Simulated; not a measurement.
# PPtHf, r2SCAN: a self-consistent calculation at fixed positions

Program: an electronic-structure code (development build), plane waves with its own PAW datasets. The cell is a known structure type with other elements put in, at an estimated volume. It was generated, and needn't be a real material.

## Input

Lengths are in Å, energies in eV and positions fractional. Keys for the starting density, mixing and convergence are left out.

```yaml
crystal:
  lattice:
    - [1.927902, 3.339223, 0.0]
    - [-1.927902, 3.339223, 0.0]
    - [0.0, 0.0, 6.252105]
  atoms:
    - { symbol: P, position: [0.3333, 0.3334, 0.226] }
    - { symbol: Pt, position: [0.3333, 0.3334, 0.631] }
    - { symbol: Hf, position: [0.0, 0.0, 0.0] }
kpoints:
  mp_grid: { grid: [5, 5, 3], shift: [0.0, 0.0, 0.0] }
magnetization:
  spin_polarized: false
scf:
  occupations: { method: fermi_dirac }
  lower_state_search: "off"
hamiltonian:
  pseudopotentials: { kind: paw }
  xc: r2scan
basis:
  ecutwfc: 500
```

## Result

- Free energy: -29028.9185 eV per cell, -9676.3062 eV per atom (its zero depends on the PAW datasets)
- Energy extrapolated to zero smearing: -29028.8842 eV per cell
- Valence electrons: 49
- k-points at the start of the run: 24
- Spin: not polarised

Electrons near each atom are the smooth valence density's integral over a sphere (radii in Å: P 1.39, Pt 1.40, Hf 1.40). The spheres may overlap, only waves up to 11 Å⁻¹ are summed, and the values aren't ionic charges.

| Atom | Electrons |
|---|---|
| P 1 | 4.58 |
| Pt 2 | 16.67 |
| Hf 3 | 23.68 |

Long-wave Fourier components of the smooth valence density, as its integral over the cell times exp(-iG·r), in electrons:

| h k l | d, Å | Re | Im |
|---|---|---|---|
| 0 0 1 | 6.252 | 12.9 | 7.75 |
| 0 1 0 | 3.339 | 11.4 | -12.2 |
| 1 0 0 | 3.339 | 11.4 | -12.2 |
| 1 1 0 | 3.339 | 11.4 | 12.2 |
| 0 0 2 | 3.126 | 14.9 | -12.1 |
| 0 1 1 | 2.945 | 25.9 | 2.82 |
| 0 1 -1 | 2.945 | 15.2 | 9.02 |
| 1 0 1 | 2.945 | 25.9 | 2.82 |
| 1 0 -1 | 2.945 | 15.2 | 9.02 |
| 1 1 1 | 2.945 | 15.2 | -9.02 |
| 1 1 -1 | 2.945 | 25.9 | -2.82 |
| 0 1 2 | 2.282 | 7.59 | 5.11 |
| 0 1 -2 | 2.282 | 21.7 | -3.05 |
| 1 0 2 | 2.282 | 7.59 | 5.10 |

This state isn't known to be the ground state.
